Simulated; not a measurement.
# TbPb3, PBE with spin-orbit coupling: a self-consistent calculation at fixed positions

Program: an electronic-structure code (development build), plane waves with its own PAW datasets. The cell is strained, with displaced atoms. It was generated, and needn't be a real material.

## Input

Lengths are in Å, energies in eV and positions fractional. Keys for the starting density, mixing and convergence are left out.

```yaml
crystal:
  lattice:
    - [4.872416, -0.003417, -0.033527]
    - [-0.003417, 4.874059, 0.03295]
    - [-0.033527, 0.03295, 4.851204]
  atoms:
    - { symbol: Tb, position: [0.972507, 0.935314, 0.9644], spin: 6, spin_axis: [-0.276, -0.27912, 0.91974] }
    - { symbol: Pb, position: [0.00821, 0.550492, 0.433489] }
    - { symbol: Pb, position: [0.530193, 0.929059, 0.47748] }
    - { symbol: Pb, position: [0.55383, 0.397988, 0.066221] }
kpoints:
  mp_grid: { grid: [4, 4, 4], shift: [0.0, 0.0, 0.0] }
magnetization:
  noncollinear: true
  spin_orbit: true
scf:
  occupations: { method: cold, width: 0.0148 }
hamiltonian:
  pseudopotentials: { kind: paw_fr }
  xc: pbe
basis:
  ecutwfc: 420
```

## Result

- Free energy: -45790.2031 eV per cell, -11447.5508 eV per atom (its zero depends on the PAW datasets)
- Energy extrapolated to zero smearing: -45790.2031 eV per cell
- Valence electrons: 61
- k-points at the start of the run: 64
- Spin: spinor wavefunctions
- Total spin moment of the cell: about (-3.5, 4.2, 1.3) μB

Electrons near each atom are the smooth valence density's integral over a sphere (radii in Å: Tb 1.40, Pb 1.40). The spheres may overlap, only waves up to 11 Å⁻¹ are summed, and the values aren't ionic charges. The spin moments are the program's own, under a smooth weight round each atom that overlaps its neighbours', so an atom can show some of a neighbour's spin and they needn't add up to the total.

| Atom | Electrons | Spin moment (x, y, z), μB |
|---|---|---|
| Tb 1 | 16.78 | -3.30, 4.07, 1.27 |
| Pb 2 | 12.22 | 0.00, -0.01, 0.00 |
| Pb 3 | 12.17 | 0.00, 0.00, 0.00 |
| Pb 4 | 12.16 | 0.00, 0.00, 0.00 |

Long-wave Fourier components of the smooth valence density, as its integral over the cell times exp(-iG·r), in electrons:

| h k l | d, Å | Re | Im |
|---|---|---|---|
| 0 1 0 | 4.874 | 4.77 | 7.57 |
| 1 0 0 | 4.872 | 4.99 | 7.68 |
| 0 0 1 | 4.851 | 4.13 | -6.83 |
| 0 1 1 | 3.462 | 3.29 | 1.67 |
| 1 0 -1 | 3.461 | 4.58 | -0.13 |
| 1 -1 0 | 3.448 | 1.91 | -7.18 |
| 1 1 0 | 3.443 | 2.46 | 10.5 |
| 0 1 -1 | 3.415 | 6.36 | -13.3 |
| 1 0 1 | 3.414 | 5.92 | 7.24 |
| 1 -1 -1 | 2.836 | 27.9 | -14.6 |
| 1 1 -1 | 2.808 | 27.3 | 4.31 |
| 1 1 1 | 2.808 | 27.9 | 10.2 |
| 1 -1 1 | 2.785 | 23.4 | -5.81 |
| 0 2 0 | 2.437 | 16.6 | 13.7 |

This state isn't known to be the ground state. An open f shell has many self-consistent states, and a run often ends in a higher one.
